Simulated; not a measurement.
# BiBa2, PBE: a self-consistent calculation at fixed positions

Program: an electronic-structure code (development build), plane waves with its own PAW datasets. The cell is a known structure type with other elements put in, at an estimated volume. It was generated, and needn't be a real material.

## Input

Lengths are in Å, energies in eV and positions fractional. Keys for the starting density, mixing and convergence are left out.

```yaml
crystal:
  lattice:
    - [0.0, 4.458528, 0.0]
    - [4.458528, 0.0, 0.0]
    - [2.229264, 2.229264, -7.931838]
  atoms:
    - { symbol: Bi, position: [0.0, 0.0, 0.0] }
    - { symbol: Ba, position: [0.37, 0.37, 0.26] }
    - { symbol: Ba, position: [0.63, 0.63, 0.74] }
kpoints:
  mp_grid: { grid: [4, 4, 3], shift: [0.0, 0.0, 0.5] }
magnetization:
  spin_polarized: false
scf:
  occupations: { method: fermi_dirac }
  lower_state_search: "off"
hamiltonian:
  pseudopotentials: { kind: paw }
  xc: pbe
basis:
  ecutwfc: 420
```

## Result

- Free energy: -24297.4452 eV per cell, -8099.1484 eV per atom (its zero depends on the PAW datasets)
- Energy extrapolated to zero smearing: -24297.3736 eV per cell
- Valence electrons: 35
- k-points at the start of the run: 17
- Spin: not polarised

Electrons near each atom are the smooth valence density's integral over a sphere (radii in Å: Bi 1.40, Ba 1.40). The spheres may overlap, only waves up to 11 Å⁻¹ are summed, and the values aren't ionic charges.

| Atom | Electrons |
|---|---|
| Bi 1 | 12.89 |
| Ba 2 | 7.32 |
| Ba 3 | 7.32 |

Long-wave Fourier components of the smooth valence density, as its integral over the cell times exp(-iG·r), in electrons:

| h k l | d, Å | Re | Im |
|---|---|---|---|
| 0 0 1 | 7.932 | 12.7 | 0.00 |
| 0 1 0 | 4.292 | 3.27 | 0.00 |
| 0 1 1 | 4.292 | 3.26 | 0.00 |
| 1 0 0 | 4.292 | 3.27 | 0.00 |
| 1 0 1 | 4.292 | 3.26 | 0.00 |
| 0 0 2 | 3.966 | 0.14 | 0.00 |
| 0 1 2 | 3.409 | 15.4 | 0.00 |
| 0 1 -1 | 3.409 | 15.4 | 0.00 |
| 1 0 2 | 3.409 | 15.4 | 0.00 |
| 1 0 -1 | 3.409 | 15.4 | 0.00 |
| 1 1 1 | 3.153 | 15.8 | 0.00 |
| 1 -1 0 | 3.153 | 15.8 | 0.00 |
| 1 1 0 | 2.930 | 7.13 | 0.00 |
| 1 1 2 | 2.930 | 7.13 | 0.00 |

This state isn't known to be the ground state.
